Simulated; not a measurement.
# As2CaZn2, r2SCAN: a self-consistent calculation at fixed positions

Program: an electronic-structure code (development build), plane waves with its own PAW datasets. The cell is strained, with displaced atoms. It was generated, and needn't be a real material.

## Input

Lengths are in Å, energies in eV and positions fractional. Keys for the starting density, mixing and convergence are left out.

```yaml
crystal:
  lattice:
    - [4.182079, 0.013297, -0.018218]
    - [-2.079524, 3.691974, -0.089816]
    - [-0.030684, -0.192394, 6.871385]
  atoms:
    - { symbol: As, position: [0.321969, 0.646643, 0.251685] }
    - { symbol: As, position: [0.673291, 0.341227, 0.739019] }
    - { symbol: Ca, position: [0.004004, 0.004286, 0.99453] }
    - { symbol: Zn, position: [0.312028, 0.640819, 0.632465] }
    - { symbol: Zn, position: [0.671351, 0.346529, 0.380743] }
kpoints:
  mp_grid: { grid: [5, 5, 3], shift: [0.0, 0.0, 0.0] }
magnetization:
  spin_polarized: false
scf:
  occupations: { method: fermi_dirac, width: 0.1251 }
  lower_state_search: "off"
hamiltonian:
  pseudopotentials: { kind: paw }
  xc: r2scan
basis:
  ecutwfc: 500
```

## Result

- Free energy: -18205.9874 eV per cell, -3641.1975 eV per atom (its zero depends on the PAW datasets)
- Energy extrapolated to zero smearing: -18205.9841 eV per cell
- Valence electrons: 64
- k-points at the start of the run: 38
- Spin: not polarised

Electrons near each atom are the smooth valence density's integral over a sphere (radii in Å: As 1.40, Ca 1.40, Zn 1.40). The spheres may overlap, only waves up to 11 Å⁻¹ are summed, and the values aren't ionic charges.

| Atom | Electrons |
|---|---|
| As 1 | 14.27 |
| As 2 | 14.34 |
| Ca 3 | 8.41 |
| Zn 4 | 11.28 |
| Zn 5 | 11.28 |

Long-wave Fourier components of the smooth valence density, as the integral over the cell of the density times exp(-iG·r), in electrons:

| h k l | d, Å | Re | Im |
|---|---|---|---|
| 0 0 1 | 6.864 | -7.99 | 0.87 |
| 0 1 0 | 3.694 | -17.9 | -1.13 |
| 1 0 0 | 3.649 | -11.7 | -0.72 |
| 1 -1 0 | 3.630 | -12.9 | 0.16 |
| 0 0 2 | 3.432 | -15.9 | -0.83 |
| 0 1 -1 | 3.330 | 6.36 | 0.91 |
| 1 0 -1 | 3.269 | 19.4 | -1.20 |
| 1 -1 1 | 3.235 | 19.7 | 0.48 |
| 1 -1 -1 | 3.183 | 4.31 | 1.67 |
| 0 1 1 | 3.181 | 20.9 | 1.23 |
| 1 0 1 | 3.177 | 3.84 | -0.60 |
| 0 1 -2 | 2.586 | 4.29 | -2.21 |
| 1 0 -2 | 2.544 | 25.3 | 1.12 |
| 1 -1 2 | 2.518 | 25.4 | -0.35 |

This state isn't known to be the ground state.
